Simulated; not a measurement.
# Cr2F6, r2SCAN +U: a self-consistent calculation at fixed positions

Program: an electronic-structure code (development build), plane waves with its own PAW datasets. The cell matches entry 2102659 of the Crystallography Open Database, at 1.024 times its volume per atom.

## Input

Lengths are in Å, energies in eV and positions fractional. Keys for the starting density, mixing and convergence are left out.

```yaml
crystal:
  lattice:
    - [2.33129585, 1.34597881, 4.42189857]
    - [-2.33129585, 1.34597881, 4.42189857]
    - [0.0, -2.69194754, 4.42189857]
  atoms:
    - { symbol: Cr, position: [0.0, 0.0, 0.0] }
    - { symbol: Cr, position: [0.5, 0.5, 0.5] }
    - { symbol: F, position: [0.909, 0.591, 0.25] }
    - { symbol: F, position: [0.25, 0.909, 0.591] }
    - { symbol: F, position: [0.591, 0.25, 0.909] }
    - { symbol: F, position: [0.091, 0.409, 0.75] }
    - { symbol: F, position: [0.75, 0.091, 0.409] }
    - { symbol: F, position: [0.409, 0.75, 0.091] }
kpoints:
  mp_grid: { grid: [5, 5, 5], shift: [0.0, 0.0, 0.0] }
magnetization:
  spin_polarized: true
scf:
  occupations: { method: fermi_dirac }
hamiltonian:
  pseudopotentials: { kind: paw }
  xc: r2scan
  hubbard:
    projectors: all-electron-ortho-atomic
    sites: [{ species: Cr, l: d, u_eff: 2.16 }]
total_charge: -2
basis:
  ecutwfc: 500
```

## Result

- Free energy: -11608.8088 eV per cell, -1451.1011 eV per atom (its zero depends on the PAW datasets)
- Energy extrapolated to zero smearing: -11608.8075 eV per cell
- Valence electrons: 72
- k-points at the start of the run: 63 (the crystal's symmetry wasn't imposed)
- Spin: collinear
- Total spin moment of the cell: about 8.0 μB

Electrons near each atom are the smooth valence density's integral over a sphere (radii in Å: Cr 1.40, F 0.96). The spheres may overlap, only waves up to 11 Å⁻¹ are summed, and the values aren't ionic charges. The spin moments are the program's own, from other spheres that don't overlap.

| Atom | Electrons | Spin moment, μB |
|---|---|---|
| Cr 1 | 14.88 | 3.05 |
| Cr 2 | 14.88 | 3.05 |
| F 3 | 6.91 | 0.05 |
| F 4 | 6.91 | 0.07 |
| F 5 | 6.91 | 0.05 |
| F 6 | 6.91 | 0.05 |
| F 7 | 6.91 | 0.07 |
| F 8 | 6.91 | 0.05 |

Long-wave Fourier components of the smooth valence density, as its integral over the cell times exp(-iG·r), in electrons:

| h k l | d, Å | Re | Im |
|---|---|---|---|
| 1 1 0 | 3.449 | 21.4 | 0.00 |
| 0 1 1 | 3.449 | 21.3 | 0.00 |
| 1 0 1 | 3.449 | 21.4 | 0.00 |
| 1 2 1 | 2.563 | 16.2 | 0.00 |
| 2 1 1 | 2.563 | 16.2 | 0.00 |
| 1 1 2 | 2.563 | 16.2 | 0.00 |
| 0 1 -1 | 2.331 | 1.87 | 0.00 |
| 1 0 -1 | 2.331 | 1.76 | 0.00 |
| 1 -1 0 | 2.331 | 1.76 | 0.00 |
| 2 2 1 | 2.217 | 0.11 | 0.00 |
| 2 1 2 | 2.217 | -0.11 | 0.00 |
| 2 2 2 | 2.211 | -11.8 | 0.00 |
| 1 2 0 | 2.062 | 21.8 | 0.00 |
| 2 1 0 | 2.062 | -21.6 | 0.00 |

This state isn't known to be the ground state.
